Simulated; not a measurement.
# W2Se4, PBE0: a self-consistent calculation at fixed positions

Program: an electronic-structure code (development build), plane waves with its own PAW datasets. The cell is strained, with displaced atoms. It was generated, and needn't be a real material.

## Input

Lengths are in Å, energies in eV and positions fractional. Keys for the starting density, mixing and convergence are left out.

```yaml
crystal:
  lattice:
    - [1.651026, 2.845464, 0.01031]
    - [-1.635241, 2.83635, 0.017255]
    - [-0.027376, 0.06274, 12.821859]
  atoms:
    - { symbol: W, position: [0.309243, 0.335826, 0.239259], spin: 1.0 }
    - { symbol: W, position: [0.646977, 0.648449, 0.747271], spin: 1.0 }
    - { symbol: Se, position: [0.316194, 0.326535, 0.611372], spin: 0.0 }
    - { symbol: Se, position: [0.644326, 0.666512, 0.119758], spin: 0.0 }
    - { symbol: Se, position: [0.288642, 0.349056, 0.875005], spin: 0.0 }
    - { symbol: Se, position: [0.65676, 0.684041, 0.37964], spin: 0.0 }
kpoints:
  mp_grid: { grid: [4, 4, 1], shift: [0, 0, 0] }
magnetization:
  spin_polarized: true
scf:
  occupations: { method: fermi_dirac }
hamiltonian:
  pseudopotentials: { kind: paw }
  xc: pbe0
basis:
  ecutwfc: 420
```

## Result

The hybrid ran on the mesh above. Its free energy and density were then corrected to a 6×6×2 mesh, by adding the change that a PBE run showed between the two meshes.

- Free energy: -42651.4986 eV per cell, -7108.5831 eV per atom (its zero depends on the PAW datasets)
- Valence electrons: 92
- k-points at the start of the run: 10
- Spin: collinear, with every site's spin moment under 0.01 μB

Electrons near each atom are the smooth valence density's integral over a sphere (radii in Å: W 1.40, Se 1.40). The spheres may overlap, only waves up to 11 Å⁻¹ are summed, and the values aren't ionic charges.

| Atom | Electrons |
|---|---|
| W 1 | 12.58 |
| W 2 | 12.52 |
| Se 3 | 15.17 |
| Se 4 | 15.45 |
| Se 5 | 15.31 |
| Se 6 | 15.11 |

Long-wave Fourier components of the smooth valence density, as its integral over the cell times exp(-iG·r), in electrons:

| h k l | d, Å | Re | Im |
|---|---|---|---|
| 0 0 1 | 12.821 | -0.18 | -0.26 |
| 0 0 2 | 6.411 | -19.5 | -1.79 |
| 0 0 3 | 4.274 | -3.97 | 0.22 |
| 0 0 4 | 3.205 | -29.1 | -1.36 |
| 1 0 0 | 2.852 | -25.7 | -3.71 |
| 1 1 0 | 2.841 | -29.1 | -3.54 |
| 0 1 0 | 2.838 | -28.0 | 0.48 |
| 1 0 1 | 2.784 | 14.0 | 1.55 |
| 1 0 -1 | 2.783 | -12.4 | -2.93 |
| 1 1 1 | 2.779 | -10.5 | -1.06 |
| 0 1 1 | 2.776 | 11.9 | -1.24 |
| 1 1 -1 | 2.768 | 12.8 | -0.60 |
| 0 1 -1 | 2.766 | -14.9 | 1.74 |
| 1 1 2 | 2.607 | 3.40 | -0.13 |

This state isn't known to be the ground state.
